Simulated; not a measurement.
# O4Ba2Co2, LDA with spin-orbit coupling: a self-consistent calculation at fixed positions

Program: an electronic-structure code (development build), plane waves with its own PAW datasets. The cell is a known structure type with other elements put in, at an estimated volume. It was generated, and needn't be a real material.

## Input

Lengths are in Å, energies in eV and positions fractional. Keys for the starting density, mixing and convergence are left out.

```yaml
crystal:
  lattice:
    - [2.850894, 4.568389, 0.0]
    - [2.850894, -4.568389, 0.0]
    - [0.0, 0.0, -4.727463]
  atoms:
    - { symbol: O, position: [0.33, 0.17, 0.75] }
    - { symbol: O, position: [0.67, 0.83, 0.25] }
    - { symbol: O, position: [0.17, 0.33, 0.25] }
    - { symbol: O, position: [0.83, 0.67, 0.75] }
    - { symbol: Ba, position: [0.345, 0.655, 0.75] }
    - { symbol: Ba, position: [0.655, 0.345, 0.25] }
    - { symbol: Co, position: [0.0, 0.0, 0.0], spin: 3, spin_axis: [0.0, 0.0, -1.0] }
    - { symbol: Co, position: [0.0, 0.0, 0.5], spin: 3, spin_axis: [0.0, 0.0, -1.0] }
kpoints:
  mp_grid: { grid: [4, 4, 4], shift: [0.0, 0.0, 0.5] }
magnetization:
  noncollinear: true
  spin_orbit: true
scf:
  occupations: { method: fermi_dirac }
hamiltonian:
  pseudopotentials: { kind: paw_fr }
  xc: lda
basis:
  ecutwfc: 420
```

## Result

- Free energy: -23919.5527 eV per cell, -2989.9441 eV per atom (its zero depends on the PAW datasets)
- Energy extrapolated to zero smearing: -23919.4470 eV per cell
- Valence electrons: 78
- k-points at the start of the run: 14
- Spin: spinor wavefunctions
- Total spin moment of the cell: about (0.0, 0.0, -0.9) μB

Electrons near each atom are the smooth valence density's integral over a sphere (radii in Å: O 0.95, Ba 1.40, Co 1.39). The spheres may overlap, only waves up to 11 Å⁻¹ are summed, and the values aren't ionic charges. The spin moments are the program's own, under a smooth weight round each atom that overlaps its neighbours', so an atom can show some of a neighbour's spin and they needn't add up to the total.

| Atom | Electrons | Spin moment (x, y, z), μB |
|---|---|---|
| O 1 | 5.59 | 0.00, 0.00, -0.05 |
| O 2 | 5.59 | 0.00, 0.00, -0.05 |
| O 3 | 5.59 | 0.00, 0.00, -0.05 |
| O 4 | 5.59 | 0.00, 0.00, -0.05 |
| Ba 5 | 7.41 | 0.00, 0.00, 0.00 |
| Ba 6 | 7.41 | 0.00, 0.00, 0.00 |
| Co 7 | 17.15 | 0.00, 0.00, -0.42 |
| Co 8 | 17.15 | 0.00, 0.00, -0.42 |

Long-wave Fourier components of the smooth valence density, as the integral over the cell of the density times exp(-iG·r), in electrons:

| h k l | d, Å | Re | Im |
|---|---|---|---|
| 0 1 0 | 4.837 | 22.6 | 0.00 |
| 1 0 0 | 4.837 | 22.6 | 0.00 |
| 1 -1 0 | 4.568 | 36.4 | 0.00 |
| 0 1 1 | 3.381 | -6.97 | 0.00 |
| 0 1 -1 | 3.381 | 6.97 | 0.00 |
| 1 0 1 | 3.381 | 6.97 | 0.00 |
| 1 0 -1 | 3.381 | -6.97 | 0.00 |
| 1 -1 1 | 3.285 | 8.38 | 0.00 |
| 1 -1 -1 | 3.285 | -8.38 | 0.00 |
| 1 1 0 | 2.851 | 13.4 | 0.00 |
| 1 -2 0 | 2.686 | 28.8 | 0.00 |
| 2 -1 0 | 2.686 | 28.8 | 0.00 |
| 0 2 0 | 2.419 | 12.6 | 0.00 |
| 2 0 0 | 2.419 | 12.6 | 0.00 |

This state isn't known to be the ground state.
